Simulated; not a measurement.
# Ba2S6Fe4, PBEsol: a self-consistent calculation at fixed positions

Program: an electronic-structure code (development build), plane waves with its own PAW datasets. The cell is a crystal's, with a point defect. It was generated, and needn't be a real material.

## Input

Lengths are in Å, energies in eV and positions fractional. Keys for the starting density, mixing and convergence are left out.

```yaml
crystal:
  lattice:
    - [4.441455, 5.699443, -0.033227]
    - [4.390103, -5.659239, 0.01601]
    - [0.010361, 0.023199, -5.339719]
  atoms:
    - { symbol: Ba, position: [0.682972, 0.314207, 0.755243] }
    - { symbol: Ba, position: [0.323231, 0.687762, 0.259402] }
    - { symbol: S, position: [0.847478, 0.849257, 0.996746] }
    - { symbol: Fe, position: [0.14598, 0.147561, 0.499667] }
    - { symbol: Fe, position: [0.163862, 0.145699, 0.003477] }
    - { symbol: Fe, position: [0.839277, 0.840622, 0.491381] }
    - { symbol: S, position: [0.583925, 0.837971, 0.745844] }
    - { symbol: Fe, position: [0.409961, 0.170021, 0.233113] }
    - { symbol: S, position: [0.826912, 0.591398, 0.25248] }
    - { symbol: S, position: [0.160591, 0.420803, 0.762875] }
    - { symbol: S, position: [0.108282, 0.894349, 0.741571] }
    - { symbol: S, position: [0.894167, 0.123819, 0.243158] }
kpoints:
  mp_grid: { grid: [3, 3, 4], shift: [0.0, 0.0, 0.5] }
magnetization:
  spin_polarized: false
scf:
  occupations: { method: fermi_dirac }
  lower_state_search: "off"
hamiltonian:
  pseudopotentials: { kind: paw }
  xc: pbesol
basis:
  ecutwfc: 420
```

## Result

- Free energy: -34831.7240 eV per cell, -2902.6437 eV per atom (its zero depends on the PAW datasets)
- Energy extrapolated to zero smearing: -34831.4098 eV per cell
- Valence electrons: 120
- k-points at the start of the run: 18
- Spin: not polarised

Electrons near each atom are the smooth valence density's integral over a sphere (radii in Å: Ba 1.40, S 1.32, Fe 1.40). The spheres may overlap, only waves up to 11 Å⁻¹ are summed, and the values aren't ionic charges.

| Atom | Electrons |
|---|---|
| Ba 1 | 7.32 |
| Ba 2 | 7.30 |
| S 3 | 5.42 |
| Fe 4 | 15.94 |
| Fe 5 | 16.06 |
| Fe 6 | 16.01 |
| S 7 | 5.31 |
| Fe 8 | 15.54 |
| S 9 | 5.36 |
| S 10 | 5.25 |
| S 11 | 5.54 |
| S 12 | 5.45 |

Long-wave Fourier components of the smooth valence density, as its integral over the cell times exp(-iG·r), in electrons:

| h k l | d, Å | Re | Im |
|---|---|---|---|
| 1 0 0 | 7.003 | 17.0 | -13.1 |
| 0 1 0 | 6.941 | 31.6 | -15.8 |
| 1 -1 0 | 5.679 | 40.9 | -10.7 |
| 0 0 1 | 5.340 | -8.26 | -10.5 |
| 1 1 0 | 4.416 | -18.9 | -5.98 |
| 1 0 1 | 4.263 | -14.1 | -1.85 |
| 0 1 -1 | 4.237 | 1.30 | -5.50 |
| 1 0 -1 | 4.229 | -0.09 | -17.1 |
| 0 1 1 | 4.228 | -10.2 | -15.1 |
| 1 -1 1 | 3.907 | -18.8 | -5.09 |
| 1 -1 -1 | 3.873 | 0.03 | -0.49 |
| 2 0 0 | 3.501 | -16.1 | -0.27 |
| 2 -1 0 | 3.491 | 22.8 | -0.61 |
| 0 2 0 | 3.471 | -22.7 | -17.3 |

This state isn't known to be the ground state.
